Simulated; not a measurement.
# Ba2PtO6, PBE: a self-consistent calculation at fixed positions

Program: an electronic-structure code (development build), plane waves with its own PAW datasets. The cell is a crystal's, with a point defect. It was generated, and needn't be a real material.

## Input

Lengths are in Å, energies in eV and positions fractional. Keys for the starting density, mixing and convergence are left out.

```yaml
crystal:
  lattice:
    - [0.092923, 4.171162, 4.101917]
    - [4.13456, 0.159555, 4.035285]
    - [4.202691, 4.172661, 0.091425]
  atoms:
    - { symbol: Ba, position: [0.264005, 0.258258, 0.244496] }
    - { symbol: Ba, position: [0.743495, 0.738791, 0.755455] }
    - { symbol: Pt, position: [0.996874, 0.001765, 0.994099] }
    - { symbol: O, position: [0.771345, 0.249591, 0.226354] }
    - { symbol: O, position: [0.243039, 0.749924, 0.252143] }
    - { symbol: O, position: [0.256765, 0.753121, 0.732273] }
    - { symbol: O, position: [0.746275, 0.249104, 0.741909] }
    - { symbol: O, position: [0.248575, 0.257054, 0.758195] }
    - { symbol: O, position: [0.749814, 0.754035, 0.260156] }
kpoints:
  mp_grid: { grid: [4, 4, 4], shift: [0.5, 0.0, 0.0] }
magnetization:
  spin_polarized: false
scf:
  occupations: { method: fermi_dirac, width: 0.0506 }
  lower_state_search: "off"
hamiltonian:
  pseudopotentials: { kind: paw }
  xc: pbe
basis:
  ecutwfc: 420
```

## Result

- Free energy: -27822.4175 eV per cell, -3091.3797 eV per atom (its zero depends on the PAW datasets)
- Energy extrapolated to zero smearing: -27822.3698 eV per cell
- Valence electrons: 74
- k-points at the start of the run: 32
- Spin: not polarised

Electrons near each atom are the smooth valence density's integral over a sphere (radii in Å: Ba 1.40, Pt 1.40, O 0.95). The spheres may overlap, only waves up to 11 Å⁻¹ are summed, and the values aren't ionic charges.

| Atom | Electrons |
|---|---|
| Ba 1 | 7.37 |
| Ba 2 | 7.37 |
| Pt 3 | 17.27 |
| O 4 | 5.52 |
| O 5 | 5.47 |
| O 6 | 5.45 |
| O 7 | 5.46 |
| O 8 | 5.47 |
| O 9 | 5.50 |

Long-wave Fourier components of the smooth valence density, as its integral over the cell times exp(-iG·r), in electrons:

| h k l | d, Å | Re | Im |
|---|---|---|---|
| 1 1 1 | 4.841 | 14.9 | 0.60 |
| 1 0 0 | 4.699 | 13.8 | 0.24 |
| 0 0 1 | 4.697 | 14.2 | 0.54 |
| 0 1 0 | 4.596 | 13.2 | -0.15 |
| 0 1 1 | 4.120 | 12.8 | -1.73 |
| 1 0 1 | 4.088 | 12.7 | 0.35 |
| 1 1 0 | 4.021 | 12.8 | -0.05 |
| 1 1 2 | 2.960 | 8.36 | -2.57 |
| 2 1 1 | 2.924 | 8.09 | -0.10 |
| 1 2 1 | 2.885 | 7.88 | 1.69 |
| 1 0 -1 | 2.870 | 8.03 | 1.11 |
| 1 -1 0 | 2.847 | 7.68 | 0.86 |
| 0 1 -1 | 2.812 | 7.37 | -1.67 |
| 2 1 2 | 2.518 | 8.31 | 0.92 |

This state isn't known to be the ground state.
